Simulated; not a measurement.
# Sc4Ge8, r2SCAN: a self-consistent calculation at fixed positions

Program: an electronic-structure code (development build), plane waves with its own PAW datasets. The cell is a known structure type with other elements put in, then strained and with its atoms displaced. It was generated, and needn't be a real material.

## Input

Lengths are in Å, energies in eV and positions fractional. Keys for the starting density, mixing and convergence are left out.

```yaml
crystal:
  lattice:
    - [-0.000926, 3.884821, -0.008198]
    - [3.813993, -0.000926, -0.050435]
    - [2.091444, 1.972005, -14.262833]
  atoms:
    - { symbol: Sc, position: [0.458736, 0.184154, 0.591221] }
    - { symbol: Sc, position: [0.197252, 0.428874, 0.107015] }
    - { symbol: Sc, position: [0.550184, 0.788821, 0.413494] }
    - { symbol: Sc, position: [0.844747, 0.546599, 0.898473] }
    - { symbol: Ge, position: [0.310113, 0.053307, 0.92631] }
    - { symbol: Ge, position: [0.051449, 0.275644, 0.441362] }
    - { symbol: Ge, position: [0.726094, 0.968717, 0.065579] }
    - { symbol: Ge, position: [0.934827, 0.729223, 0.561219] }
    - { symbol: Ge, position: [0.59242, 0.400813, 0.255761] }
    - { symbol: Ge, position: [0.397858, 0.640935, 0.748389] }
    - { symbol: Ge, position: [0.851012, 0.139527, 0.751619] }
    - { symbol: Ge, position: [0.143276, 0.867502, 0.249151] }
kpoints:
  mp_grid: { grid: [5, 5, 2], shift: [0.0, 0.5, 0.0] }
magnetization:
  spin_polarized: false
scf:
  occupations: { method: fermi_dirac }
  lower_state_search: "off"
hamiltonian:
  pseudopotentials: { kind: paw }
  xc: r2scan
basis:
  ecutwfc: 500
```

## Result

- Free energy: -42991.4422 eV per cell, -3582.6202 eV per atom (its zero depends on the PAW datasets)
- Energy extrapolated to zero smearing: -42991.3630 eV per cell
- Valence electrons: 156
- k-points at the start of the run: 26
- Spin: not polarised

Electrons near each atom are the smooth valence density's integral over a sphere (radii in Å: Sc 1.40, Ge 1.40). The spheres may overlap, only waves up to 11 Å⁻¹ are summed, and the values aren't ionic charges.

| Atom | Electrons |
|---|---|
| Sc 1 | 9.72 |
| Sc 2 | 9.64 |
| Sc 3 | 9.69 |
| Sc 4 | 9.68 |
| Ge 5 | 13.07 |
| Ge 6 | 13.21 |
| Ge 7 | 13.04 |
| Ge 8 | 13.23 |
| Ge 9 | 13.01 |
| Ge 10 | 13.02 |
| Ge 11 | 13.02 |
| Ge 12 | 13.02 |

Long-wave Fourier components of the smooth valence density, as its integral over the cell times exp(-iG·r), in electrons:

| h k l | d, Å | Re | Im |
|---|---|---|---|
| 0 0 1 | 14.230 | -2.27 | 0.82 |
| 0 0 2 | 7.115 | -2.64 | 0.90 |
| 0 0 3 | 4.743 | -7.78 | 0.92 |
| 1 0 1 | 3.851 | -10.6 | -1.33 |
| 1 0 0 | 3.847 | 2.30 | 0.75 |
| 0 1 1 | 3.792 | 7.51 | 0.22 |
| 0 1 0 | 3.766 | 7.18 | -0.31 |
| 1 0 2 | 3.600 | 15.0 | 2.08 |
| 1 0 -1 | 3.590 | -1.38 | -0.72 |
| 0 1 2 | 3.571 | 13.0 | -3.84 |
| 0 0 4 | 3.557 | 18.3 | -0.31 |
| 0 1 -1 | 3.506 | 7.04 | -4.83 |
| 1 0 3 | 3.215 | -4.69 | 1.63 |
| 0 1 3 | 3.207 | 3.69 | -0.41 |

This state isn't known to be the ground state.
